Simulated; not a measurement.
# V2Ge2Sm2, PBE: a self-consistent calculation at fixed positions

Program: an electronic-structure code (development build), plane waves with its own PAW datasets. The cell is a known structure type with other elements put in, then strained and with its atoms displaced. It was generated, and needn't be a real material.

## Input

Lengths are in Å, energies in eV and positions fractional. Keys for the starting density, mixing and convergence are left out.

```yaml
crystal:
  lattice:
    - [-0.037649, 4.034548, -0.049422]
    - [4.090798, -0.037649, -0.045523]
    - [2.113078, 2.092362, -7.644985]
  atoms:
    - { symbol: V, position: [0.544663, 0.96302, 0.966942] }
    - { symbol: V, position: [0.971741, 0.506278, 0.016725] }
    - { symbol: Ge, position: [0.174772, 0.113812, 0.726139] }
    - { symbol: Ge, position: [0.970046, 0.927735, 0.20847] }
    - { symbol: Sm, position: [0.391464, 0.265634, 0.347925] }
    - { symbol: Sm, position: [0.655748, 0.759977, 0.635747] }
kpoints:
  mp_grid: { grid: [5, 5, 3], shift: [0.0, 0.0, 0.5] }
magnetization:
  spin_polarized: false
scf:
  occupations: { method: fermi_dirac }
  lower_state_search: "off"
hamiltonian:
  pseudopotentials: { kind: paw }
  xc: pbe
basis:
  ecutwfc: 420
```

## Result

- Free energy: -30895.8450 eV per cell, -5149.3075 eV per atom (its zero depends on the PAW datasets)
- Energy extrapolated to zero smearing: -30895.1074 eV per cell
- Valence electrons: 86
- k-points at the start of the run: 38
- Spin: not polarised

Electrons near each atom are the smooth valence density's integral over a sphere (radii in Å: V 1.40, Ge 1.40, Sm 1.40). The spheres may overlap, only waves up to 11 Å⁻¹ are summed, and the values aren't ionic charges.

| Atom | Electrons |
|---|---|
| V 1 | 12.04 |
| V 2 | 12.09 |
| Ge 3 | 13.23 |
| Ge 4 | 13.22 |
| Sm 5 | 13.80 |
| Sm 6 | 13.90 |

Long-wave Fourier components of the smooth valence density, as its integral over the cell times exp(-iG·r), in electrons:

| h k l | d, Å | Re | Im |
|---|---|---|---|
| 0 0 1 | 7.594 | 7.52 | 0.62 |
| 0 1 1 | 3.972 | -4.57 | 7.21 |
| 0 1 0 | 3.926 | 17.7 | 0.31 |
| 1 0 1 | 3.922 | 10.3 | -1.75 |
| 1 0 0 | 3.874 | 1.71 | -1.18 |
| 0 0 2 | 3.797 | -6.72 | -7.43 |
| 0 1 2 | 3.217 | 1.48 | 3.57 |
| 1 0 2 | 3.194 | 1.42 | -1.56 |
| 0 1 -1 | 3.146 | 4.77 | 1.08 |
| 1 0 -1 | 3.117 | 9.44 | 9.73 |
| 1 -1 0 | 2.899 | 15.5 | -4.74 |
| 1 1 1 | 2.845 | 16.9 | -11.1 |
| 1 -1 1 | 2.710 | -28.1 | 1.45 |
| 1 -1 -1 | 2.707 | -12.2 | 2.64 |

This state isn't known to be the ground state.
